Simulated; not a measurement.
# Nb2P2Rb2, LDA +U: a self-consistent calculation at fixed positions

Program: an electronic-structure code (development build), plane waves with its own PAW datasets. The cell is a known structure type with other elements put in, at an estimated volume. It was generated, and needn't be a real material.

## Input

Lengths are in Å, energies in eV and positions fractional. Keys for the starting density, mixing and convergence are left out.

```yaml
crystal:
  lattice:
    - [4.317717, 0.0, 0.0]
    - [0.0, 4.317717, 0.0]
    - [0.0, 0.0, 8.051439]
  atoms:
    - { symbol: Nb, position: [0.0, 0.0, 0.0], spin: 1, spin_axis: [0.0, 0.0, 1.0] }
    - { symbol: Nb, position: [0.5, 0.5, 0.0], spin: -1, spin_axis: [0.0, 0.0, 1.0] }
    - { symbol: P, position: [0.0, 0.5, 0.1764] }
    - { symbol: P, position: [0.5, 0.0, 0.8236] }
    - { symbol: Rb, position: [0.0, 0.5, 0.6414] }
    - { symbol: Rb, position: [0.5, 0.0, 0.3586] }
kpoints:
  mp_grid: { grid: [4, 4, 3], shift: [0.0, 0.0, 0.5] }
magnetization:
  noncollinear: true
  spin_orbit: false
scf:
  occupations: { method: fermi_dirac, width: 0.0127 }
hamiltonian:
  pseudopotentials: { kind: paw }
  xc: lda
  hubbard:
    projectors: all-electron-ortho-atomic
    sites: [{ species: Nb, l: d, u_eff: 2.82 }]
basis:
  ecutwfc: 420
```

## Result

- Free energy: -16674.4740 eV per cell, -2779.0790 eV per atom (its zero depends on the PAW datasets)
- Energy extrapolated to zero smearing: -16674.4736 eV per cell
- Valence electrons: 54
- k-points at the start of the run: 48 (the crystal's symmetry wasn't imposed)
- Spin: spinor wavefunctions
- Total spin moment of the cell: about (0.0, 0.0, 0.2) μB

Electrons near each atom are the smooth valence density's integral over a sphere (radii in Å: Nb 1.40, P 1.39, Rb 1.40). The spheres may overlap, only waves up to 11 Å⁻¹ are summed, and the values aren't ionic charges. The spin moments are the program's own, under a smooth weight round each atom that overlaps its neighbours', so an atom can show some of a neighbour's spin and they needn't add up to the total.

| Atom | Electrons | Spin moment (x, y, z), μB |
|---|---|---|
| Nb 1 | 11.40 | 0.00, 0.00, 0.74 |
| Nb 2 | 11.39 | 0.00, 0.00, -0.62 |
| P 3 | 4.70 | 0.00, 0.00, 0.01 |
| P 4 | 4.70 | 0.00, 0.00, 0.01 |
| Rb 5 | 7.50 | 0.00, 0.00, 0.00 |
| Rb 6 | 7.50 | 0.00, 0.00, 0.00 |

Eigenvalues of the Hubbard occupation matrices (spin and orbital together):

- Nb 1 4d: 0.14 0.28 0.28 0.30 0.30 0.52 0.52 0.54 0.67 0.85
- Nb 2 4d: 0.23 0.29 0.29 0.30 0.30 0.48 0.48 0.54 0.62 0.85

Long-wave Fourier components of the smooth valence density, as its integral over the cell times exp(-iG·r), in electrons:

| h k l | d, Å | Re | Im |
|---|---|---|---|
| 0 0 1 | 8.051 | 17.6 | 0.00 |
| 0 0 2 | 4.026 | 11.6 | 0.00 |
| 0 1 1 | 3.805 | 0.01 | -3.34 |
| 0 1 -1 | 3.805 | 0.01 | 3.34 |
| 1 0 1 | 3.805 | 0.01 | 3.34 |
| 1 0 -1 | 3.805 | 0.01 | -3.34 |
| 1 1 0 | 3.053 | 1.44 | 0.00 |
| 1 -1 0 | 3.053 | 1.44 | 0.00 |
| 0 1 2 | 2.944 | 0.02 | 10.7 |
| 0 1 -2 | 2.944 | 0.02 | -10.7 |
| 1 0 2 | 2.944 | 0.02 | -10.7 |
| 1 0 -2 | 2.944 | 0.02 | 10.7 |
| 1 1 1 | 2.855 | 16.4 | 0.00 |
| 1 1 -1 | 2.855 | 16.4 | 0.00 |

This state isn't known to be the ground state.
